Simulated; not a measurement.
# SrPt3V2, PBE: a self-consistent calculation at fixed positions

Program: an electronic-structure code (development build), plane waves with its own PAW datasets. The cell is a known structure type with other elements put in, at an estimated volume. It was generated, and needn't be a real material.

## Input

Lengths are in Å, energies in eV and positions fractional. Keys for the starting density, mixing and convergence are left out.

```yaml
crystal:
  lattice:
    - [5.624343, 0.0, 0.0]
    - [-2.812172, 4.870829, 0.0]
    - [0.0, 0.0, 3.867388]
  atoms:
    - { symbol: Sr, position: [0.0, 0.0, 0.0] }
    - { symbol: Pt, position: [0.5, 0.0, 0.5] }
    - { symbol: Pt, position: [0.5, 0.5, 0.5] }
    - { symbol: Pt, position: [0.0, 0.5, 0.5] }
    - { symbol: V, position: [0.66667, 0.33333, 0.0], spin: 2, spin_axis: [0.0, 0.0, 1.0] }
    - { symbol: V, position: [0.33333, 0.66667, 0.0], spin: -2, spin_axis: [0.0, 0.0, 1.0] }
kpoints:
  mp_grid: { grid: [4, 4, 5], shift: [0.0, 0.0, 0.0] }
magnetization:
  noncollinear: true
  spin_orbit: false
scf:
  occupations: { method: cold, width: 0.0189 }
hamiltonian:
  pseudopotentials: { kind: paw }
  xc: pbe
basis:
  ecutwfc: 420
```

## Result

- Free energy: -46940.0471 eV per cell, -7823.3412 eV per atom (its zero depends on the PAW datasets)
- Energy extrapolated to zero smearing: -46940.0470 eV per cell
- Valence electrons: 90
- k-points at the start of the run: 80 (the crystal's symmetry wasn't imposed)
- Spin: spinor wavefunctions
- Total spin moment of the cell: about (0.0, 0.0, 0.1) μB

Electrons near each atom are the smooth valence density's integral over a sphere (radii in Å: Sr 1.40, Pt 1.40, V 1.40). The spheres may overlap, only waves up to 11 Å⁻¹ are summed, and the values aren't ionic charges. The spin moments are the program's own, under a smooth weight round each atom that overlaps its neighbours', so an atom can show some of a neighbour's spin and they needn't add up to the total.

| Atom | Electrons | Spin moment (x, y, z), μB |
|---|---|---|
| Sr 1 | 8.12 | 0.00, 0.00, 0.00 |
| Pt 2 | 17.21 | 0.00, 0.00, 0.01 |
| Pt 3 | 17.21 | 0.00, 0.00, 0.01 |
| Pt 4 | 17.21 | 0.00, 0.00, 0.01 |
| V 5 | 12.54 | 0.00, 0.00, 0.68 |
| V 6 | 12.54 | 0.00, 0.00, -0.66 |

Long-wave Fourier components of the smooth valence density, as its integral over the cell times exp(-iG·r), in electrons:

| h k l | d, Å | Re | Im |
|---|---|---|---|
| 0 1 0 | 4.871 | -18.3 | 0.00 |
| 1 -1 0 | 4.871 | -18.3 | 0.00 |
| 1 0 0 | 4.871 | -18.3 | 0.00 |
| 0 0 1 | 3.867 | -13.9 | 0.00 |
| 0 1 1 | 3.029 | 7.20 | 0.00 |
| 0 1 -1 | 3.029 | 7.20 | 0.00 |
| 1 -1 1 | 3.029 | 7.20 | 0.00 |
| 1 -1 -1 | 3.029 | 7.20 | 0.00 |
| 1 0 1 | 3.029 | 7.20 | 0.00 |
| 1 0 -1 | 3.029 | 7.20 | 0.00 |
| 1 -2 0 | 2.812 | 9.77 | 0.00 |
| 1 1 0 | 2.812 | 9.77 | 0.00 |
| 2 -1 0 | 2.812 | 9.77 | 0.00 |
| 0 2 0 | 2.435 | 22.2 | 0.00 |

This state isn't known to be the ground state.
